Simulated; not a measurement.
# Ga4As4H2Al2Sr, a composed functional: a self-consistent calculation at fixed positions

Program: an electronic-structure code (development build), plane waves with its own PAW datasets. The cell is a stack of two films. It was generated, and needn't be a real material.

## Input

Lengths are in Å, energies in eV and positions fractional. Keys for the starting density, mixing and convergence are left out.

```yaml
crystal:
  lattice:
    - [4.232922, 0.00772, -0.005962]
    - [2.123144, 3.680045, 0.013284]
    - [-0.024073, 0.075834, 17.077278]
  atoms:
    - { symbol: Ga, position: [0.496461, 0.554513, 0.060939] }
    - { symbol: Ga, position: [0.854439, 0.901653, 0.234662] }
    - { symbol: Ga, position: [0.194346, 0.220574, 0.397509] }
    - { symbol: Ga, position: [0.523348, 0.570897, 0.570363] }
    - { symbol: As, position: [0.855048, 0.89763, 0.10214] }
    - { symbol: As, position: [0.157064, 0.247252, 0.270617] }
    - { symbol: As, position: [0.513656, 0.562553, 0.439564] }
    - { symbol: As, position: [0.854128, 0.899973, 0.603611] }
    - { symbol: H, position: [0.281725, 0.632452, 0.803561] }
    - { symbol: H, position: [0.612822, 0.961139, 0.746113] }
    - { symbol: Al, position: [0.274436, 0.648688, 0.917676] }
    - { symbol: Al, position: [0.6135, 0.958522, 0.943439] }
    - { symbol: Sr, position: [0.942211, 0.298836, 0.776649] }
kpoints:
  mp_grid: { grid: [5, 5, 1], shift: [0.5, 0.5, 0.0] }
magnetization:
  spin_polarized: false
scf:
  occupations: { method: fermi_dirac }
  lower_state_search: "off"
hamiltonian:
  pseudopotentials: { kind: paw }
  xc: { exchange: r2scan, correlation: pbe }
basis:
  ecutwfc: 500
```

## Result

- Free energy: -39283.9600 eV per cell, -3021.8431 eV per atom (its zero depends on the PAW datasets)
- Energy extrapolated to zero smearing: -39283.9056 eV per cell
- Valence electrons: 130
- k-points at the start of the run: 13
- Spin: not polarised

Electrons near each atom are the smooth valence density's integral over a sphere (radii in Å: Ga 1.40, As 1.40, H 0.66, Al 1.40, Sr 1.40). The spheres may overlap, only waves up to 11 Å⁻¹ are summed, and the values aren't ionic charges.

| Atom | Electrons |
|---|---|
| Ga 1 | 12.04 |
| Ga 2 | 12.21 |
| Ga 3 | 12.29 |
| Ga 4 | 12.23 |
| As 5 | 14.34 |
| As 6 | 14.41 |
| As 7 | 14.33 |
| As 8 | 14.12 |
| H 9 | 0.65 |
| H 10 | 0.62 |
| Al 11 | 2.30 |
| Al 12 | 2.16 |
| Sr 13 | 8.01 |

Long-wave Fourier components of the smooth valence density, as its integral over the cell times exp(-iG·r), in electrons:

| h k l | d, Å | Re | Im |
|---|---|---|---|
| 0 0 1 | 17.077 | -17.2 | -25.8 |
| 0 0 2 | 8.538 | 5.45 | -15.2 |
| 0 0 3 | 5.692 | -0.91 | -3.48 |
| 0 0 4 | 4.269 | -4.42 | -20.1 |
| 0 1 0 | 3.676 | -1.45 | 6.61 |
| 1 1 0 | 3.674 | 11.0 | 3.30 |
| 1 0 0 | 3.663 | 2.08 | 10.6 |
| 0 1 1 | 3.600 | 1.86 | -1.54 |
| 1 1 1 | 3.593 | 4.17 | 23.3 |
| 1 1 -1 | 3.591 | -3.70 | 2.09 |
| 0 1 -1 | 3.587 | 14.5 | 12.2 |
| 1 0 -1 | 3.586 | 16.3 | 13.3 |
| 1 0 1 | 3.576 | -1.75 | 0.23 |
| 0 0 5 | 3.415 | 17.3 | -22.9 |

This state isn't known to be the ground state.
